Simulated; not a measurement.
# B6Ir2, a composed functional: a self-consistent calculation at fixed positions

Program: an electronic-structure code (development build), plane waves with its own PAW datasets. The cell is a known structure type with other elements put in, at an estimated volume. It was generated, and needn't be a real material.

## Input

Lengths are in Å, energies in eV and positions fractional. Keys for the starting density, mixing and convergence are left out.

```yaml
crystal:
  lattice:
    - [3.55751452, 0.0, 0.0]
    - [-1.77875726, 3.08090064, 0.0]
    - [0.0, 0.0, 5.41435442]
  atoms:
    - { symbol: B, position: [0.818, 0.182, 0.083] }
    - { symbol: B, position: [0.636, 0.818, 0.583] }
    - { symbol: B, position: [0.818, 0.636, 0.083] }
    - { symbol: B, position: [0.182, 0.818, 0.583] }
    - { symbol: B, position: [0.364, 0.182, 0.083] }
    - { symbol: B, position: [0.182, 0.364, 0.583] }
    - { symbol: Ir, position: [0.3333, 0.6667, 0.25] }
    - { symbol: Ir, position: [0.6666, 0.3333, 0.75] }
kpoints:
  mp_grid: { grid: [6, 6, 4], shift: [0.0, 0.0, 0.5] }
magnetization:
  spin_polarized: false
scf:
  occupations: { method: fermi_dirac }
  lower_state_search: "off"
hamiltonian:
  pseudopotentials: { kind: paw }
  xc: { exchange: pbe, correlation: lyp }
basis:
  ecutwfc: 420
```

## Result

- Free energy: -24767.3546 eV per cell, -3095.9193 eV per atom (its zero depends on the PAW datasets)
- Energy extrapolated to zero smearing: -24767.3125 eV per cell
- Valence electrons: 52
- k-points at the start of the run: 42
- Spin: not polarised

Electrons near each atom are the smooth valence density's integral over a sphere (radii in Å: B 1.15, Ir 1.40). The spheres may overlap, only waves up to 11 Å⁻¹ are summed, and the values aren't ionic charges.

| Atom | Electrons |
|---|---|
| B 1 | 4.24 |
| B 2 | 4.24 |
| B 3 | 4.24 |
| B 4 | 4.24 |
| B 5 | 4.24 |
| B 6 | 4.24 |
| Ir 7 | 17.66 |
| Ir 8 | 17.66 |

Long-wave Fourier components of the smooth valence density, as its integral over the cell times exp(-iG·r), in electrons:

| h k l | d, Å | Re | Im |
|---|---|---|---|
| 0 1 0 | 3.081 | -9.75 | 0.00 |
| 1 0 0 | 3.081 | -9.76 | 0.00 |
| 1 -1 0 | 3.081 | -9.76 | 0.00 |
| 0 0 2 | 2.707 | -14.2 | -6.47 |
| 0 1 1 | 2.678 | 14.0 | -2.30 |
| 0 1 -1 | 2.678 | -14.0 | -2.30 |
| 1 0 1 | 2.678 | -14.0 | 2.29 |
| 1 0 -1 | 2.678 | 14.0 | 2.30 |
| 1 -1 1 | 2.678 | 14.0 | -2.29 |
| 1 -1 -1 | 2.678 | -14.0 | -2.30 |
| 0 1 2 | 2.034 | 5.95 | -0.08 |
| 0 1 -2 | 2.034 | 5.95 | 0.08 |
| 1 0 2 | 2.034 | 5.95 | -0.08 |
| 1 0 -2 | 2.034 | 5.95 | 0.08 |

This state isn't known to be the ground state.
